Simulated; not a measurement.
# Au2Ge2Ca, HSE06: a self-consistent calculation at fixed positions

Program: an electronic-structure code (development build), plane waves with its own PAW datasets. The cell is a known structure type with other elements put in, at an estimated volume. It was generated, and needn't be a real material.

## Input

Lengths are in Å, energies in eV and positions fractional. Keys for the starting density, mixing and convergence are left out.

```yaml
crystal:
  lattice:
    - [0.0, 4.314796, 0.0]
    - [4.314796, 0.0, 0.0]
    - [2.157398, 2.157398, -5.445811]
  atoms:
    - { symbol: Au, position: [0.75, 0.25, 0.5] }
    - { symbol: Au, position: [0.25, 0.75, 0.5] }
    - { symbol: Ge, position: [0.389, 0.389, 0.222] }
    - { symbol: Ge, position: [0.611, 0.611, 0.778] }
    - { symbol: Ca, position: [0.0, 0.0, 0.0] }
kpoints:
  mp_grid: { grid: [3, 3, 2], shift: [0, 0, 0] }
magnetization:
  spin_polarized: false
scf:
  occupations: { method: fermi_dirac }
hamiltonian:
  pseudopotentials: { kind: paw }
  xc: hse06
basis:
  ecutwfc: 420
```

## Result

The hybrid ran on the mesh above. Its free energy and density were then corrected to a 5×5×4 mesh, by adding the change that a PBE run showed between the two meshes.

- Free energy: -36715.9933 eV per cell, -7343.1987 eV per atom (its zero depends on the PAW datasets)
- Valence electrons: 76
- k-points at the start of the run: 8
- Spin: not polarised

Electrons near each atom are the smooth valence density's integral over a sphere (radii in Å: Au 1.40, Ge 1.40, Ca 1.40). The spheres may overlap, only waves up to 11 Å⁻¹ are summed, and the values aren't ionic charges.

| Atom | Electrons |
|---|---|
| Au 1 | 17.95 |
| Au 2 | 17.95 |
| Ge 3 | 13.10 |
| Ge 4 | 13.10 |
| Ca 5 | 8.37 |

Long-wave Fourier components of the smooth valence density, as its integral over the cell times exp(-iG·r), in electrons:

| h k l | d, Å | Re | Im |
|---|---|---|---|
| 0 0 1 | 5.446 | -20.2 | 0.00 |
| 0 1 0 | 4.011 | -10.2 | 0.00 |
| 0 1 1 | 4.011 | -10.2 | 0.00 |
| 1 0 0 | 4.011 | -10.2 | 0.00 |
| 1 0 1 | 4.011 | -10.2 | 0.00 |
| 1 1 1 | 3.051 | 1.25 | 0.00 |
| 1 -1 0 | 3.051 | 1.24 | 0.00 |
| 0 1 2 | 2.778 | 14.3 | 0.00 |
| 0 1 -1 | 2.778 | 14.3 | 0.00 |
| 1 0 2 | 2.778 | 14.3 | 0.00 |
| 1 0 -1 | 2.778 | 14.3 | 0.00 |
| 0 0 2 | 2.723 | 9.30 | 0.00 |
| 1 1 0 | 2.662 | 29.0 | 0.00 |
| 1 1 2 | 2.662 | 29.0 | 0.00 |

This state isn't known to be the ground state.
